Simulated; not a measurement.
# Mn2AlAs2, PBE: a self-consistent calculation at fixed positions

Program: an electronic-structure code (development build), plane waves with its own PAW datasets. The cell is a known structure type with other elements put in, at an estimated volume. It was generated, and needn't be a real material.

## Input

Lengths are in Å, energies in eV and positions fractional. Keys for the starting density, mixing and convergence are left out.

```yaml
crystal:
  lattice:
    - [3.379317, 0.0, 0.0]
    - [1.689659, -6.391461, 0.0]
    - [0.0, 0.0, -3.350597]
  atoms:
    - { symbol: Mn, position: [0.14491, 0.71018, 0.0] }
    - { symbol: Mn, position: [0.85509, 0.28982, 0.0] }
    - { symbol: Al, position: [0.5, 0.0, 0.5] }
    - { symbol: As, position: [0.2937, 0.4126, 0.5] }
    - { symbol: As, position: [0.7063, 0.5874, 0.5] }
kpoints:
  mp_grid: { grid: [6, 3, 5], shift: [0.5, 0.0, 0.5] }
magnetization:
  spin_polarized: false
scf:
  occupations: { method: cold, width: 0.2556 }
  lower_state_search: "off"
hamiltonian:
  pseudopotentials: { kind: paw }
  xc: pbe
basis:
  ecutwfc: 420
```

## Result

- Free energy: -18039.8468 eV per cell, -3607.9694 eV per atom (its zero depends on the PAW datasets)
- Energy extrapolated to zero smearing: -18039.8277 eV per cell
- Valence electrons: 63
- k-points at the start of the run: 27
- Spin: not polarised

Electrons near each atom are the smooth valence density's integral over a sphere (radii in Å: Mn 1.40, Al 1.40, As 1.40). The spheres may overlap, only waves up to 11 Å⁻¹ are summed, and the values aren't ionic charges.

| Atom | Electrons |
|---|---|
| Mn 1 | 14.74 |
| Mn 2 | 14.74 |
| Al 3 | 1.90 |
| As 4 | 15.45 |
| As 5 | 15.45 |

Long-wave Fourier components of the smooth valence density, as its integral over the cell times exp(-iG·r), in electrons:

| h k l | d, Å | Re | Im |
|---|---|---|---|
| 0 1 0 | 6.391 | -27.7 | 0.00 |
| 0 0 1 | 3.351 | 0.15 | 0.00 |
| 1 0 0 | 3.267 | 7.10 | 0.00 |
| 1 1 0 | 3.267 | 7.10 | 0.00 |
| 0 2 0 | 3.196 | -8.88 | 0.00 |
| 0 1 1 | 2.968 | 11.4 | 0.00 |
| 0 1 -1 | 2.968 | 11.4 | 0.00 |
| 1 -1 0 | 2.648 | -4.34 | 0.00 |
| 1 2 0 | 2.648 | -4.34 | 0.00 |
| 1 0 1 | 2.339 | 15.2 | 0.00 |
| 1 0 -1 | 2.339 | 15.2 | 0.00 |
| 1 1 1 | 2.339 | 15.2 | 0.00 |
| 1 1 -1 | 2.339 | 15.2 | 0.00 |
| 0 2 1 | 2.312 | -22.6 | 0.00 |

This state isn't known to be the ground state.
